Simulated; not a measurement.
# Cd8Y4, PBE: a self-consistent calculation at fixed positions

Program: an electronic-structure code (development build), plane waves with its own PAW datasets. The cell is a known structure type with other elements put in, then strained and with its atoms displaced. It was generated, and needn't be a real material.

## Input

Lengths are in Å, energies in eV and positions fractional. Keys for the starting density, mixing and convergence are left out.

```yaml
crystal:
  lattice:
    - [3.231534, 5.844337, 0.037135]
    - [-3.253208, 5.85685, 0.192453]
    - [-0.251295, 0.214462, 10.648728]
  atoms:
    - { symbol: Cd, position: [0.84791, 0.831085, 0.243549] }
    - { symbol: Cd, position: [0.166537, 0.656317, 0.744384] }
    - { symbol: Cd, position: [0.342684, 0.828746, 0.234502] }
    - { symbol: Cd, position: [0.135852, 0.190573, 0.760665] }
    - { symbol: Cd, position: [0.806655, 0.357896, 0.251469] }
    - { symbol: Cd, position: [0.622542, 0.18927, 0.739271] }
    - { symbol: Cd, position: [0.999073, 0.010897, 0.001435] }
    - { symbol: Cd, position: [0.978893, 0.016536, 0.50546] }
    - { symbol: "Y", position: [0.304987, 0.321467, 0.072793] }
    - { symbol: "Y", position: [0.663675, 0.66312, 0.569857] }
    - { symbol: "Y", position: [0.319634, 0.311277, 0.452989] }
    - { symbol: "Y", position: [0.666568, 0.66068, 0.938128] }
kpoints:
  mp_grid: { grid: [3, 3, 2], shift: [0.5, 0.5, 0.0] }
magnetization:
  spin_polarized: false
scf:
  occupations: { method: fermi_dirac }
  lower_state_search: "off"
hamiltonian:
  pseudopotentials: { kind: paw }
  xc: pbe
basis:
  ecutwfc: 420
```

## Result

- Free energy: -81429.7106 eV per cell, -6785.8092 eV per atom (its zero depends on the PAW datasets)
- Energy extrapolated to zero smearing: -81429.4832 eV per cell
- Valence electrons: 204
- k-points at the start of the run: 10
- Spin: not polarised

Electrons near each atom are the smooth valence density's integral over a sphere (radii in Å: Cd 1.40, Y 1.40). The spheres may overlap, only waves up to 11 Å⁻¹ are summed, and the values aren't ionic charges.

| Atom | Electrons |
|---|---|
| Cd 1 | 18.58 |
| Cd 2 | 18.60 |
| Cd 3 | 18.61 |
| Cd 4 | 18.60 |
| Cd 5 | 18.60 |
| Cd 6 | 18.61 |
| Cd 7 | 18.59 |
| Cd 8 | 18.57 |
| Y 9 | 8.61 |
| Y 10 | 8.61 |
| Y 11 | 8.61 |
| Y 12 | 8.61 |

Long-wave Fourier components of the smooth valence density, as the integral over the cell of the density times exp(-iG·r), in electrons:

| h k l | d, Å | Re | Im |
|---|---|---|---|
| 0 0 1 | 10.633 | 1.40 | 1.22 |
| 1 1 0 | 5.847 | 31.9 | -1.67 |
| 0 1 0 | 5.673 | 28.6 | -5.08 |
| 1 0 0 | 5.662 | 34.6 | 1.32 |
| 0 0 2 | 5.317 | -46.1 | -9.71 |
| 1 1 1 | 5.212 | -21.4 | -7.40 |
| 0 1 1 | 5.137 | 24.8 | -0.14 |
| 1 0 -1 | 5.044 | -18.9 | -4.31 |
| 1 1 -1 | 5.040 | 19.7 | -3.71 |
| 1 0 1 | 4.952 | 22.3 | -3.46 |
| 0 1 -1 | 4.884 | -22.2 | 6.10 |
| 1 1 2 | 4.014 | 10.5 | -6.25 |
| 0 1 2 | 4.003 | 18.8 | -4.88 |
| 1 0 -2 | 3.920 | 10.8 | -1.66 |

This state isn't known to be the ground state.
